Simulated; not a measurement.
# Cr2Lu2S4O2, a composed functional: a self-consistent calculation at fixed positions

Program: an electronic-structure code (development build), plane waves with its own PAW datasets. The cell is a known structure type with other elements put in, then strained and with its atoms displaced. It was generated, and needn't be a real material.

## Input

Lengths are in Å, energies in eV and positions fractional. Keys for the starting density, mixing and convergence are left out.

```yaml
crystal:
  lattice:
    - [0.006475, 0.098967, 3.649035]
    - [-0.035248, -7.694311, -0.212483]
    - [5.918973, 0.082239, 1.834587]
  atoms:
    - { symbol: Cr, position: [0.496593, 0.488731, 0.02648] }
    - { symbol: Cr, position: [0.015629, 0.976385, 0.978044] }
    - { symbol: Lu, position: [0.240682, 0.774635, 0.469919] }
    - { symbol: Lu, position: [0.753994, 0.192335, 0.532065] }
    - { symbol: S, position: [0.55923, 0.825882, 0.922067] }
    - { symbol: S, position: [0.448447, 0.207532, 0.079211] }
    - { symbol: O, position: [0.863315, 0.961299, 0.319009] }
    - { symbol: O, position: [0.179967, 0.057539, 0.665653] }
    - { symbol: S, position: [0.823441, 0.537213, 0.267487] }
    - { symbol: S, position: [0.134785, 0.491905, 0.718651] }
kpoints:
  mp_grid: { grid: [5, 3, 3], shift: [0.5, 0.0, 0.0] }
magnetization:
  spin_polarized: false
scf:
  occupations: { method: fermi_dirac }
  lower_state_search: "off"
hamiltonian:
  pseudopotentials: { kind: paw }
  xc:
    exchange: { pbe: { weight: 1.0, kappa: 1.007, mu: 0.2223 } }
    correlation: pbe
basis:
  ecutwfc: 420
```

## Result

- Free energy: -41005.4937 eV per cell, -4100.5494 eV per atom (its zero depends on the PAW datasets)
- Energy extrapolated to zero smearing: -41005.2924 eV per cell
- Valence electrons: 114
- k-points at the start of the run: 23
- Spin: not polarised

Electrons near each atom are the smooth valence density's integral over a sphere (radii in Å: Cr 1.40, Lu 1.40, S 1.32, O 0.95). The spheres may overlap, only waves up to 11 Å⁻¹ are summed, and the values aren't ionic charges.

| Atom | Electrons |
|---|---|
| Cr 1 | 13.54 |
| Cr 2 | 13.92 |
| Lu 3 | 22.74 |
| Lu 4 | 22.84 |
| S 5 | 5.58 |
| S 6 | 5.42 |
| O 7 | 5.67 |
| O 8 | 5.72 |
| S 9 | 5.48 |
| S 10 | 5.35 |

Long-wave Fourier components of the smooth valence density, as its integral over the cell times exp(-iG·r), in electrons:

| h k l | d, Å | Re | Im |
|---|---|---|---|
| 0 1 0 | 7.685 | 16.0 | 2.12 |
| 0 0 1 | 5.915 | -17.0 | -0.42 |
| 0 1 -1 | 4.710 | -18.7 | -4.44 |
| 0 1 1 | 4.665 | -3.48 | 4.06 |
| 0 2 0 | 3.843 | -2.04 | -3.44 |
| 1 0 1 | 3.486 | -5.54 | 2.49 |
| 1 0 0 | 3.480 | 4.30 | -1.32 |
| 1 -1 1 | 3.243 | 44.9 | -7.79 |
| 0 2 -1 | 3.237 | 35.9 | 12.0 |
| 1 -1 0 | 3.231 | -10.2 | -1.09 |
| 0 2 1 | 3.208 | 44.6 | 12.2 |
| 1 1 0 | 3.113 | 48.0 | 5.37 |
| 1 1 1 | 3.111 | -14.0 | -4.01 |
| 0 0 2 | 2.958 | 42.0 | -1.82 |

This state isn't known to be the ground state.
